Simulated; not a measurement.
# Au3Cd3Pb3, PBE0: a self-consistent calculation at fixed positions

Program: an electronic-structure code (development build), plane waves with its own PAW datasets. The cell is a known structure type with other elements put in, at an estimated volume. It was generated, and needn't be a real material.

## Input

Lengths are in Å, energies in eV and positions fractional. Keys for the starting density, mixing and convergence are left out.

```yaml
crystal:
  lattice:
    - [7.762291, 0.0, 0.0]
    - [-3.881146, 6.722345, 0.0]
    - [0.0, 0.0, 4.081737]
  atoms:
    - { symbol: Au, position: [0.3333, 0.6667, 0.0] }
    - { symbol: Au, position: [0.6667, 0.3333, 0.0] }
    - { symbol: Cd, position: [0.25, 0.0, 0.0] }
    - { symbol: Cd, position: [0.75, 0.75, 0.0] }
    - { symbol: Cd, position: [0.0, 0.25, 0.0] }
    - { symbol: Au, position: [0.0, 0.0, 0.5] }
    - { symbol: Pb, position: [0.59, 0.0, 0.5] }
    - { symbol: Pb, position: [0.41, 0.41, 0.5] }
    - { symbol: Pb, position: [0.0, 0.59, 0.5] }
kpoints:
  mp_grid: { grid: [2, 2, 3], shift: [0, 0, 0] }
magnetization:
  spin_polarized: false
scf:
  occupations: { method: fermi_dirac }
hamiltonian:
  pseudopotentials: { kind: paw }
  xc: pbe0
basis:
  ecutwfc: 420
```

## Result

The hybrid ran on the mesh above. Its free energy and density were then corrected to a 3×3×5 mesh, by adding the change that a PBE run showed between the two meshes.

- Free energy: -99942.3239 eV per cell, -11104.7027 eV per atom (its zero depends on the PAW datasets)
- Valence electrons: 159
- k-points at the start of the run: 6
- Spin: not polarised

Electrons near each atom are the smooth valence density's integral over a sphere (radii in Å: Au 1.40, Cd 1.40, Pb 1.40). The spheres may overlap, only waves up to 11 Å⁻¹ are summed, and the values aren't ionic charges.

| Atom | Electrons |
|---|---|
| Au 1 | 17.83 |
| Au 2 | 17.83 |
| Cd 3 | 18.70 |
| Cd 4 | 18.70 |
| Cd 5 | 18.70 |
| Au 6 | 17.93 |
| Pb 7 | 11.93 |
| Pb 8 | 11.93 |
| Pb 9 | 11.93 |

Long-wave Fourier components of the smooth valence density, as its integral over the cell times exp(-iG·r), in electrons:

| h k l | d, Å | Re | Im |
|---|---|---|---|
| 1 0 0 | 6.722 | 9.93 | 0.00 |
| 0 1 0 | 6.722 | 9.93 | 0.00 |
| 1 -1 0 | 6.722 | 9.93 | 0.00 |
| 0 0 1 | 4.082 | 33.2 | 0.00 |
| 1 1 0 | 3.881 | 15.1 | -12.6 |
| 2 -1 0 | 3.881 | 15.1 | 12.6 |
| 1 -2 0 | 3.881 | 15.1 | -12.6 |
| 0 1 1 | 3.489 | -5.77 | 0.00 |
| 0 1 -1 | 3.489 | -5.77 | 0.00 |
| 1 0 1 | 3.489 | -5.77 | 0.00 |
| 1 0 -1 | 3.489 | -5.77 | 0.00 |
| 1 -1 1 | 3.489 | -5.79 | 0.00 |
| 1 -1 -1 | 3.489 | -5.79 | 0.00 |
| 2 0 0 | 3.361 | 1.01 | 0.00 |

This state isn't known to be the ground state.
